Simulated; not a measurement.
# Cu2Ag2Ge4, r2SCAN0: a self-consistent calculation at fixed positions

Program: an electronic-structure code (development build), plane waves with its own PAW datasets. The cell is a known structure type with other elements put in, at an estimated volume. It was generated, and needn't be a real material.

## Input

Lengths are in Å, energies in eV and positions fractional. Keys for the starting density, mixing and convergence are left out.

```yaml
crystal:
  lattice:
    - [3.606861, 0.0, 0.0]
    - [-1.80343, 3.123635, 0.0]
    - [0.0, 0.0, 12.757871]
  atoms:
    - { symbol: Cu, position: [0.0, 0.0, 0.0] }
    - { symbol: Cu, position: [0.0, 0.0, 0.5] }
    - { symbol: Ag, position: [0.3333, 0.6667, 0.25] }
    - { symbol: Ag, position: [0.6666, 0.3333, 0.75] }
    - { symbol: Ge, position: [0.3333, 0.6667, 0.0834] }
    - { symbol: Ge, position: [0.6666, 0.3333, 0.5834] }
    - { symbol: Ge, position: [0.3333, 0.6667, 0.4166] }
    - { symbol: Ge, position: [0.6667, 0.3334, 0.9166] }
kpoints:
  mp_grid: { grid: [4, 4, 1], shift: [0, 0, 0] }
magnetization:
  spin_polarized: false
scf:
  occupations: { method: fermi_dirac, width: 0.0108 }
hamiltonian:
  pseudopotentials: { kind: paw }
  xc: r2scan0
basis:
  ecutwfc: 500
```

## Result

The hybrid ran on the mesh above. Its free energy and density were then corrected to a 6×6×2 mesh, by adding the change that an r2SCAN run showed between the two meshes.

- Free energy: -45665.3544 eV per cell, -5708.1693 eV per atom (its zero depends on the PAW datasets)
- Valence electrons: 132
- k-points at the start of the run: 10
- Spin: not polarised

Electrons near each atom are the smooth valence density's integral over a sphere (radii in Å: Cu 1.40, Ag 1.40, Ge 1.40). The spheres may overlap, only waves up to 11 Å⁻¹ are summed, and the values aren't ionic charges.

| Atom | Electrons |
|---|---|
| Cu 1 | 19.24 |
| Cu 2 | 19.24 |
| Ag 3 | 18.57 |
| Ag 4 | 18.57 |
| Ge 5 | 13.45 |
| Ge 6 | 13.45 |
| Ge 7 | 13.45 |
| Ge 8 | 13.45 |

Long-wave Fourier components of the smooth valence density, as its integral over the cell times exp(-iG·r), in electrons:

| h k l | d, Å | Re | Im |
|---|---|---|---|
| 0 0 2 | 6.379 | 26.5 | 0.00 |
| 0 0 4 | 3.189 | 36.2 | 0.00 |
| 0 1 0 | 3.124 | -3.01 | 0.00 |
| 1 0 0 | 3.124 | -3.02 | -0.01 |
| 1 -1 0 | 3.124 | -3.03 | -0.01 |
| 0 1 1 | 3.034 | 38.9 | 0.00 |
| 0 1 -1 | 3.034 | -38.9 | 0.01 |
| 1 0 1 | 3.034 | -38.9 | -0.01 |
| 1 0 -1 | 3.034 | 38.9 | 0.01 |
| 1 -1 1 | 3.034 | 38.9 | 0.01 |
| 1 -1 -1 | 3.034 | -38.9 | -0.01 |
| 0 1 2 | 2.805 | 31.0 | 0.00 |
| 0 1 -2 | 2.805 | 31.0 | 0.01 |
| 1 0 2 | 2.805 | 31.0 | 0.01 |

This state isn't known to be the ground state.
